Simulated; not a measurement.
# Ba3In2Br2O5, a composed functional: a self-consistent calculation at fixed positions

Program: an electronic-structure code (development build), plane waves with its own PAW datasets. The cell is a slab in vacuum. It was generated, and needn't be a real material.

## Input

Lengths are in Å, energies in eV and positions fractional. Keys for the starting density, mixing and convergence are left out.

```yaml
crystal:
  lattice:
    - [13.308822, 0.0, 0.0]
    - [-0.695319, -4.211943, 0.0]
    - [0.0, 0.0, 21.08039224]
  atoms:
    - { symbol: Ba, position: [0.028221, 0.507746, 0.49281638] }
    - { symbol: Ba, position: [0.317835, 0.621214, 0.45467135] }
    - { symbol: Ba, position: [0.715601, 0.352171, 0.52423201] }
    - { symbol: In, position: [0.833284, 0.907015, 0.41520972] }
    - { symbol: In, position: [0.20038, 0.101208, 0.57826655] }
    - { symbol: Br, position: [0.600425, 0.831974, 0.4338277] }
    - { symbol: Br, position: [0.455079, 0.217437, 0.55205805] }
    - { symbol: O, position: [0.862112, 0.9483, 0.50532699] }
    - { symbol: O, position: [0.816962, 0.451653, 0.4032183] }
    - { symbol: O, position: [0.188728, 0.111551, 0.47829837] }
    - { symbol: O, position: [0.235577, 0.668324, 0.58189716] }
    - { symbol: O, position: [0.057475, 0.002161, 0.5967817] }
kpoints:
  mp_grid: { grid: [2, 4, 1], shift: [0.0, 0.0, 0.0] }
magnetization:
  spin_polarized: false
scf:
  occupations: { method: fermi_dirac }
  lower_state_search: "off"
hamiltonian:
  pseudopotentials: { kind: paw }
  xc: { exchange: { rpw86: 0.69, slater: 0.31 }, correlation: lda }
efield:
  axis: 3
  dipole_correction: true
  amplitude: -0.035
basis:
  ecutwfc: 420
```

## Result

- Free energy: -37675.9283 eV per cell, -3139.6607 eV per atom (its zero depends on the PAW datasets)
- Energy extrapolated to zero smearing: -37675.8538 eV per cell
- Valence electrons: 100
- k-points at the start of the run: 6
- Spin: not polarised

Electrons near each atom are the smooth valence density's integral over a sphere (radii in Å: Ba 1.40, In 1.40, Br 1.40, O 0.95). The spheres may overlap, only waves up to 11 Å⁻¹ are summed, and the values aren't ionic charges.

| Atom | Electrons |
|---|---|
| Ba 1 | 7.29 |
| Ba 2 | 7.32 |
| Ba 3 | 7.32 |
| In 4 | 11.80 |
| In 5 | 11.82 |
| Br 6 | 6.09 |
| Br 7 | 6.05 |
| O 8 | 5.62 |
| O 9 | 5.59 |
| O 10 | 5.60 |
| O 11 | 5.57 |
| O 12 | 5.53 |

Long-wave Fourier components of the smooth valence density, as its integral over the cell times exp(-iG·r), in electrons:

| h k l | d, Å | Re | Im |
|---|---|---|---|
| 0 0 1 | 21.080 | -90.7 | -0.23 |
| 1 0 0 | 13.131 | 16.2 | -3.62 |
| 1 0 1 | 11.146 | 1.90 | 4.64 |
| 1 0 -1 | 11.146 | -30.3 | 2.38 |
| 0 0 2 | 10.540 | 66.1 | 0.27 |
| 1 0 2 | 8.220 | -17.1 | -4.73 |
| 1 0 -2 | 8.220 | 35.2 | -1.38 |
| 0 0 3 | 7.027 | -34.5 | -0.14 |
| 2 0 0 | 6.566 | -22.6 | 1.70 |
| 2 0 1 | 6.269 | 30.9 | 0.82 |
| 2 0 -1 | 6.269 | 9.30 | -3.54 |
| 1 0 3 | 6.196 | 23.6 | 3.26 |
| 1 0 -3 | 6.196 | -29.6 | 0.64 |
| 2 0 2 | 5.573 | -31.2 | -2.75 |

This state isn't known to be the ground state.
